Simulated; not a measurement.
# K2Au2Sb8, r2SCAN with spin-orbit coupling: a self-consistent calculation at fixed positions

Program: an electronic-structure code (development build), plane waves with its own PAW datasets. The cell is a known structure type with other elements put in, at an estimated volume. It was generated, and needn't be a real material.

## Input

Lengths are in Å, energies in eV and positions fractional. Keys for the starting density, mixing and convergence are left out.

```yaml
crystal:
  lattice:
    - [0.0, 7.139367, 0.0]
    - [7.139367, 0.0, 0.0]
    - [3.569684, 3.569684, -7.951953]
  atoms:
    - { symbol: K, position: [0.115, 0.365, 0.27] }
    - { symbol: K, position: [0.865, 0.615, 0.77] }
    - { symbol: Au, position: [0.375, 0.125, 0.75] }
    - { symbol: Au, position: [0.625, 0.875, 0.25] }
    - { symbol: Sb, position: [0.4182, 0.2687, 0.906] }
    - { symbol: Sb, position: [0.7687, 0.6758, 0.406] }
    - { symbol: Sb, position: [0.1758, 0.8253, 0.906] }
    - { symbol: Sb, position: [0.3253, 0.9182, 0.406] }
    - { symbol: Sb, position: [0.5818, 0.7313, 0.094] }
    - { symbol: Sb, position: [0.2313, 0.3242, 0.594] }
    - { symbol: Sb, position: [0.8242, 0.1747, 0.094] }
    - { symbol: Sb, position: [0.6747, 0.0818, 0.594] }
kpoints:
  mp_grid: { grid: [3, 3, 3], shift: [0.0, 0.0, 0.5] }
magnetization:
  noncollinear: true
  spin_orbit: true
scf:
  occupations: { method: fermi_dirac, width: 0.01 }
hamiltonian:
  pseudopotentials: { kind: paw_fr }
  xc: r2scan
basis:
  ecutwfc: 500
```

## Result

- Free energy: -81248.7741 eV per cell, -6770.7312 eV per atom (its zero depends on the PAW datasets)
- Energy extrapolated to zero smearing: -81248.7707 eV per cell
- Valence electrons: 176
- k-points at the start of the run: 27 (the crystal's symmetry wasn't imposed)
- Spin: spinor wavefunctions, with every site's spin moment under 0.01 μB

Electrons near each atom are the smooth valence density's integral over a sphere (radii in Å: K 1.40, Au 1.40, Sb 1.40). The spheres may overlap, only waves up to 11 Å⁻¹ are summed, and the values aren't ionic charges.

| Atom | Electrons |
|---|---|
| K 1 | 7.86 |
| K 2 | 7.86 |
| Au 3 | 19.31 |
| Au 4 | 19.31 |
| Sb 5 | 13.37 |
| Sb 6 | 13.37 |
| Sb 7 | 13.37 |
| Sb 8 | 13.37 |
| Sb 9 | 13.38 |
| Sb 10 | 13.38 |
| Sb 11 | 13.38 |
| Sb 12 | 13.38 |

Long-wave Fourier components of the smooth valence density, as its integral over the cell times exp(-iG·r), in electrons:

| h k l | d, Å | Re | Im |
|---|---|---|---|
| 0 1 1 | 6.513 | 33.0 | 0.69 |
| 1 0 1 | 6.513 | 33.0 | 0.69 |
| 0 1 0 | 6.513 | 33.0 | -0.69 |
| 1 0 0 | 6.513 | -33.0 | 0.69 |
| 1 1 2 | 4.262 | 48.3 | -1.62 |
| 1 -1 1 | 4.262 | 48.3 | -1.62 |
| 1 -1 -1 | 4.262 | -48.3 | -1.62 |
| 1 1 0 | 4.262 | -48.3 | -1.62 |
| 0 1 2 | 4.256 | -31.8 | -1.71 |
| 1 0 2 | 4.256 | 31.8 | 1.71 |
| 0 1 -1 | 4.256 | -31.8 | 1.71 |
| 1 0 -1 | 4.256 | -31.8 | 1.71 |
| 0 0 2 | 3.976 | -7.45 | 3.07 |
| 0 2 1 | 3.570 | 2.30 | 0.00 |

This state isn't known to be the ground state.
